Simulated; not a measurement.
# Pt2Nb6, PBE: a self-consistent calculation at fixed positions

Program: an electronic-structure code (development build), plane waves with its own PAW datasets. The cell matches entry 1523069 of the Crystallography Open Database, at 1.005 times its volume per atom.

## Input

Lengths are in Å, energies in eV and positions fractional. Keys for the starting density, mixing and convergence are left out.

```yaml
crystal:
  lattice:
    - [5.147753, 0.0, 0.0]
    - [0.0, 5.147753, 0.0]
    - [0.0, 0.0, 5.147753]
  atoms:
    - { symbol: Pt, position: [0.0, 0.0, 0.0] }
    - { symbol: Pt, position: [0.5, 0.5, 0.5] }
    - { symbol: Nb, position: [0.25, 0.0, 0.5] }
    - { symbol: Nb, position: [0.5, 0.75, 0.0] }
    - { symbol: Nb, position: [0.75, 0.0, 0.5] }
    - { symbol: Nb, position: [0.5, 0.25, 0.0] }
    - { symbol: Nb, position: [0.0, 0.5, 0.75] }
    - { symbol: Nb, position: [0.0, 0.5, 0.25] }
kpoints:
  mp_grid: { grid: [4, 4, 4], shift: [0.5, 0.5, 0.5] }
magnetization:
  spin_polarized: false
scf:
  occupations: { method: fermi_dirac }
  lower_state_search: "off"
hamiltonian:
  pseudopotentials: { kind: paw }
  xc: pbe
basis:
  ecutwfc: 420
```

## Result

- Free energy: -52363.0556 eV per cell, -6545.3819 eV per atom (its zero depends on the PAW datasets)
- Energy extrapolated to zero smearing: -52362.8971 eV per cell
- Valence electrons: 114
- k-points at the start of the run: 4
- Spin: not polarised

Electrons near each atom are the smooth valence density's integral over a sphere (radii in Å: Pt 1.40, Nb 1.40). The spheres may overlap, only waves up to 11 Å⁻¹ are summed, and the values aren't ionic charges.

| Atom | Electrons |
|---|---|
| Pt 1 | 17.17 |
| Pt 2 | 17.17 |
| Nb 3 | 11.52 |
| Nb 4 | 11.52 |
| Nb 5 | 11.52 |
| Nb 6 | 11.52 |
| Nb 7 | 11.52 |
| Nb 8 | 11.52 |

Long-wave Fourier components of the smooth valence density, as its integral over the cell times exp(-iG·r), in electrons:

| h k l | d, Å | Re | Im |
|---|---|---|---|
| 0 1 1 | 3.640 | 8.82 | 0.00 |
| 0 1 -1 | 3.640 | 8.82 | 0.00 |
| 1 0 1 | 3.640 | 8.82 | 0.00 |
| 1 0 -1 | 3.640 | 8.82 | 0.00 |
| 1 1 0 | 3.640 | 8.82 | 0.00 |
| 1 -1 0 | 3.640 | 8.82 | 0.00 |
| 0 0 2 | 2.574 | 29.9 | 0.00 |
| 0 2 0 | 2.574 | 29.9 | 0.00 |
| 2 0 0 | 2.574 | 29.9 | 0.00 |
| 0 1 2 | 2.302 | 18.9 | 0.00 |
| 0 1 -2 | 2.302 | 18.9 | 0.00 |
| 0 2 1 | 2.302 | -18.9 | 0.00 |
| 0 2 -1 | 2.302 | -18.9 | 0.00 |
| 1 0 2 | 2.302 | -18.9 | 0.00 |

This state isn't known to be the ground state.
